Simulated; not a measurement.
# SiSc2C2, PBE: a self-consistent calculation at fixed positions

Program: an electronic-structure code (development build), plane waves with its own PAW datasets. The cell is disordered. It was generated, and needn't be a real material.

## Input

Lengths are in Å, energies in eV and positions fractional. Keys for the starting density, mixing and convergence are left out.

```yaml
crystal:
  lattice:
    - [4.705949, 0.781357, -0.767104]
    - [0.717184, 3.98766, -0.051674]
    - [0.386763, -0.511928, 3.878101]
  atoms:
    - { symbol: Si, position: [0.451479, 0.716751, 0.001662] }
    - { symbol: Sc, position: [0.945313, 0.199952, 0.943592] }
    - { symbol: Sc, position: [0.409192, 0.241622, 0.511607] }
    - { symbol: C, position: [0.161111, 0.826639, 0.385094] }
    - { symbol: C, position: [0.815508, 0.770857, 0.252245] }
kpoints:
  mp_grid: { grid: [4, 5, 5], shift: [0.5, 0.5, 0.5] }
magnetization:
  spin_polarized: false
scf:
  occupations: { method: fermi_dirac, width: 0.1221 }
  lower_state_search: "off"
hamiltonian:
  pseudopotentials: { kind: paw }
  xc: pbe
basis:
  ecutwfc: 420
```

## Result

- Free energy: -5407.5685 eV per cell, -1081.5137 eV per atom (its zero depends on the PAW datasets)
- Energy extrapolated to zero smearing: -5407.5130 eV per cell
- Valence electrons: 34
- k-points at the start of the run: 50
- Spin: not polarised

Electrons near each atom are the smooth valence density's integral over a sphere (radii in Å: Si 1.40, Sc 1.40, C 1.06). The spheres may overlap, only waves up to 11 Å⁻¹ are summed, and the values aren't ionic charges.

| Atom | Electrons |
|---|---|
| Si 1 | 3.76 |
| Sc 2 | 9.77 |
| Sc 3 | 9.80 |
| C 4 | 3.69 |
| C 5 | 3.66 |

Long-wave Fourier components of the smooth valence density, as its integral over the cell times exp(-iG·r), in electrons:

| h k l | d, Å | Re | Im |
|---|---|---|---|
| 1 0 0 | 4.551 | 1.50 | -2.19 |
| 0 0 1 | 3.897 | -0.76 | -1.69 |
| 0 1 0 | 3.800 | 4.10 | -7.56 |
| 1 1 0 | 3.542 | 1.34 | 0.32 |
| 1 0 -1 | 3.026 | 8.60 | 6.80 |
| 1 0 1 | 2.898 | 9.12 | 6.33 |
| 0 1 -1 | 2.871 | -5.44 | 0.28 |
| 1 1 -1 | 2.808 | 3.29 | -11.7 |
| 0 1 1 | 2.591 | 5.71 | -0.54 |
| 1 -1 0 | 2.537 | 3.46 | -1.02 |
| 1 1 1 | 2.467 | 7.18 | -7.37 |
| 2 1 0 | 2.314 | 8.01 | -6.74 |
| 2 0 0 | 2.275 | 4.03 | 7.37 |
| 1 -1 1 | 2.170 | -4.17 | 8.49 |

This state isn't known to be the ground state.
